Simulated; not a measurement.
# OC2H5, a composed functional: a self-consistent calculation at fixed positions

Program: an electronic-structure code (development build), plane waves with its own PAW datasets. The system is an isolated atom, molecule or cluster in a periodic box.

## Input

Lengths are in Å, energies in eV and positions fractional. Keys for the starting density, mixing and convergence are left out.

```yaml
crystal:
  lattice:
    - [9.95026, 0.0, 0.0]
    - [0.0, 10.215532, 0.0]
    - [0.0, 0.0, 9.226136]
  atoms:
    - { symbol: O, position: [0.418681966, 0.554893299, 0.523429327] }
    - { symbol: C, position: [0.53236973, 0.64372064, 0.496653205], spin: 1.0 }
    - { symbol: C, position: [0.468232248, 0.425031245, 0.518968978] }
    - { symbol: H, position: [0.60566076, 0.625859182, 0.581746665] }
    - { symbol: H, position: [0.575022701, 0.619056064, 0.39634213] }
    - { symbol: H, position: [0.515957702, 0.405669215, 0.413530658] }
    - { symbol: H, position: [0.543549662, 0.414702786, 0.60365787] }
    - { symbol: H, position: [0.39433924, 0.35627936, 0.536043019] }
kpoints:
  mp_grid: { grid: [1, 1, 1], shift: [0, 0, 0] }
magnetization:
  spin_polarized: true
scf:
  occupations: { method: fermi_dirac, width: 0.0298 }
hamiltonian:
  pseudopotentials: { kind: paw }
  xc: { exchange: pbe, correlation: pbe, exx: { coeff: 0.219 } }
basis:
  ecutwfc: 420
```

## Result

- Free energy: -1146.1490 eV per cell, -143.2686 eV per atom (its zero depends on the PAW datasets)
- Valence electrons: 19
- k-points at the start of the run: 1
- Spin: collinear
- Total spin moment of the cell: about 1.0 μB

Electrons near each atom are the smooth valence density's integral over a sphere (radii in Å: O 0.95, C 1.06, H 0.66). The spheres may overlap, only waves up to 11 Å⁻¹ are summed, and the values aren't ionic charges. The spin moments are the program's own, from other spheres that don't overlap.

| Atom | Electrons | Spin moment, μB |
|---|---|---|
| O 1 | 5.92 | 0.01 |
| C 2 | 4.28 | 0.17 |
| C 3 | 4.84 | 0.01 |
| H 4 | 0.89 | 0.01 |
| H 5 | 0.94 | 0.01 |
| H 6 | 0.88 | 0.00 |
| H 7 | 0.90 | 0.00 |
| H 8 | 0.96 | 0.00 |

Long-wave Fourier components of the smooth valence density, as its integral over the cell times exp(-iG·r), in electrons:

| h k l | d, Å | Re | Im |
|---|---|---|---|
| 0 1 0 | 10.216 | -14.8 | 2.89 |
| 1 0 0 | 9.950 | -16.7 | -2.21 |
| 0 0 1 | 9.226 | -17.3 | 1.43 |
| 1 1 0 | 7.128 | 12.2 | -0.13 |
| 1 -1 0 | 7.128 | 13.9 | 4.72 |
| 0 1 1 | 6.847 | 13.8 | -3.96 |
| 0 1 -1 | 6.847 | 13.4 | -1.45 |
| 1 0 1 | 6.765 | 15.8 | 1.09 |
| 1 0 -1 | 6.765 | 14.8 | 3.44 |
| 1 1 1 | 5.641 | -11.9 | 1.09 |
| 1 1 -1 | 5.641 | -10.6 | -1.11 |
| 1 -1 1 | 5.641 | -12.9 | -3.60 |
| 1 -1 -1 | 5.641 | -12.4 | -5.59 |
| 0 2 0 | 5.108 | 5.94 | -3.33 |

This state isn't known to be the ground state.
